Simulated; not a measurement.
# CdCl3OH, BLYP: a self-consistent calculation at fixed positions

Program: an electronic-structure code (development build), plane waves with its own PAW datasets. The system is an isolated atom, molecule or cluster in a periodic box.

## Input

Lengths are in Å, energies in eV and positions fractional. Keys for the starting density, mixing and convergence are left out.

```yaml
crystal:
  lattice:
    - [15.441645, 0.0, 0.0]
    - [0.0, 15.257735, 0.0]
    - [0.0, 0.0, 15.944459]
  atoms:
    - { symbol: Cd, position: [0.491354018, 0.465586549, 0.496957263] }
    - { symbol: Cl, position: [0.388288742, 0.401117648, 0.424367513] }
    - { symbol: Cl, position: [0.512141325, 0.392969002, 0.623956064] }
    - { symbol: Cl, position: [0.463198476, 0.607030998, 0.525601981] }
    - { symbol: O, position: [0.611711258, 0.45510584, 0.426859598] }
    - { symbol: H, position: [0.599388464, 0.42996262, 0.376043936] }
kpoints:
  mp_grid: { grid: [1, 1, 1], shift: [0.0, 0.0, 0.0] }
magnetization:
  spin_polarized: true
scf:
  occupations: { method: fermi_dirac }
hamiltonian:
  pseudopotentials: { kind: paw }
  xc: blyp
total_charge: 1
basis:
  ecutwfc: 420
```

## Result

- Free energy: -12099.0271 eV per cell, -2016.5045 eV per atom (its zero depends on the PAW datasets)
- Energy extrapolated to zero smearing: -12098.8441 eV per cell
- Valence electrons: 47
- k-points at the start of the run: 1
- Spin: collinear
- Total spin moment of the cell: about 3.0 μB

Electrons near each atom are the smooth valence density's integral over a sphere (radii in Å: Cd 1.40, Cl 1.28, O 0.95, H 0.66). The spheres may overlap, only waves up to 11 Å⁻¹ are summed, and the values aren't ionic charges. The spin moments are the program's own, from other spheres that don't overlap.

| Atom | Electrons | Spin moment, μB |
|---|---|---|
| Cd 1 | 19.07 | 0.15 |
| Cl 2 | 6.06 | 0.42 |
| Cl 3 | 5.95 | 0.53 |
| Cl 4 | 6.01 | 0.47 |
| O 5 | 5.61 | 0.24 |
| H 6 | 1.18 | 0.00 |

Long-wave Fourier components of the smooth valence density, as its integral over the cell times exp(-iG·r), in electrons:

| h k l | d, Å | Re | Im |
|---|---|---|---|
| 0 0 1 | 15.944 | -42.5 | -0.85 |
| 1 0 0 | 15.442 | -42.6 | -2.07 |
| 0 1 0 | 15.258 | -41.1 | -10.0 |
| 1 0 1 | 11.092 | 38.7 | 1.63 |
| 1 0 -1 | 11.092 | 38.8 | 2.64 |
| 0 1 1 | 11.024 | 36.9 | 9.41 |
| 0 1 -1 | 11.024 | 38.0 | 6.67 |
| 1 1 0 | 10.853 | 37.2 | 9.69 |
| 1 -1 0 | 10.853 | 37.6 | -7.42 |
| 1 1 1 | 8.972 | -34.4 | -7.42 |
| 1 1 -1 | 8.972 | -33.7 | -8.77 |
| 1 -1 1 | 8.972 | -34.6 | 4.53 |
| 1 -1 -1 | 8.972 | -34.2 | 6.59 |
| 0 0 2 | 7.972 | 31.6 | 2.91 |

This state isn't known to be the ground state.
